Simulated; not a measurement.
# La2Ni2Ge2H2, PBE: a self-consistent calculation at fixed positions

Program: an electronic-structure code (development build), plane waves with its own PAW datasets. The cell is a known structure type with other elements put in, at an estimated volume. It was generated, and needn't be a real material.

## Input

Lengths are in Å, energies in eV and positions fractional. Keys for the starting density, mixing and convergence are left out.

```yaml
crystal:
  lattice:
    - [4.157366, 0.0, 0.0]
    - [0.0, 4.157366, 0.0]
    - [0.0, 0.0, 8.065944]
  atoms:
    - { symbol: La, position: [0.25, 0.25, 0.15473] }
    - { symbol: La, position: [0.75, 0.75, 0.84527] }
    - { symbol: Ni, position: [0.75, 0.25, 0.5] }
    - { symbol: Ni, position: [0.25, 0.75, 0.5] }
    - { symbol: Ge, position: [0.25, 0.25, 0.65441] }
    - { symbol: Ge, position: [0.75, 0.75, 0.34559] }
    - { symbol: H, position: [0.75, 0.25, 0.0] }
    - { symbol: H, position: [0.25, 0.75, 0.0] }
kpoints:
  mp_grid: { grid: [4, 4, 3], shift: [0.0, 0.0, 0.0] }
magnetization:
  spin_polarized: false
scf:
  occupations: { method: fermi_dirac, width: 0.0158 }
  lower_state_search: "off"
hamiltonian:
  pseudopotentials: { kind: paw }
  xc: pbe
total_charge: 1
basis:
  ecutwfc: 420
```

## Result

- Free energy: -32818.0358 eV per cell, -4102.2545 eV per atom (its zero depends on the PAW datasets)
- Energy extrapolated to zero smearing: -32818.0310 eV per cell
- Valence electrons: 87
- k-points at the start of the run: 12
- Spin: not polarised

Electrons near each atom are the smooth valence density's integral over a sphere (radii in Å: La 1.40, Ni 1.38, Ge 1.40, H 0.66). The spheres may overlap, only waves up to 11 Å⁻¹ are summed, and the values aren't ionic charges.

| Atom | Electrons |
|---|---|
| La 1 | 8.05 |
| La 2 | 8.05 |
| Ni 3 | 17.61 |
| Ni 4 | 17.61 |
| Ge 5 | 13.01 |
| Ge 6 | 13.01 |
| H 7 | 0.67 |
| H 8 | 0.67 |

Long-wave Fourier components of the smooth valence density, as its integral over the cell times exp(-iG·r), in electrons:

| h k l | d, Å | Re | Im |
|---|---|---|---|
| 0 0 1 | 8.066 | -36.9 | 0.00 |
| 0 0 2 | 4.033 | 19.7 | 0.00 |
| 0 1 1 | 3.695 | 8.87 | 0.00 |
| 0 1 -1 | 3.695 | -8.87 | 0.00 |
| 1 0 1 | 3.695 | 8.87 | 0.00 |
| 1 0 -1 | 3.695 | -8.87 | 0.00 |
| 1 1 0 | 2.940 | 1.69 | 0.00 |
| 1 -1 0 | 2.940 | -1.69 | 0.00 |
| 0 1 2 | 2.895 | -24.5 | 0.00 |
| 0 1 -2 | 2.895 | 24.5 | 0.00 |
| 1 0 2 | 2.895 | -24.5 | 0.00 |
| 1 0 -2 | 2.895 | 24.5 | 0.00 |
| 1 1 1 | 2.762 | -18.1 | 0.00 |
| 1 1 -1 | 2.762 | -18.1 | 0.00 |

This state isn't known to be the ground state.
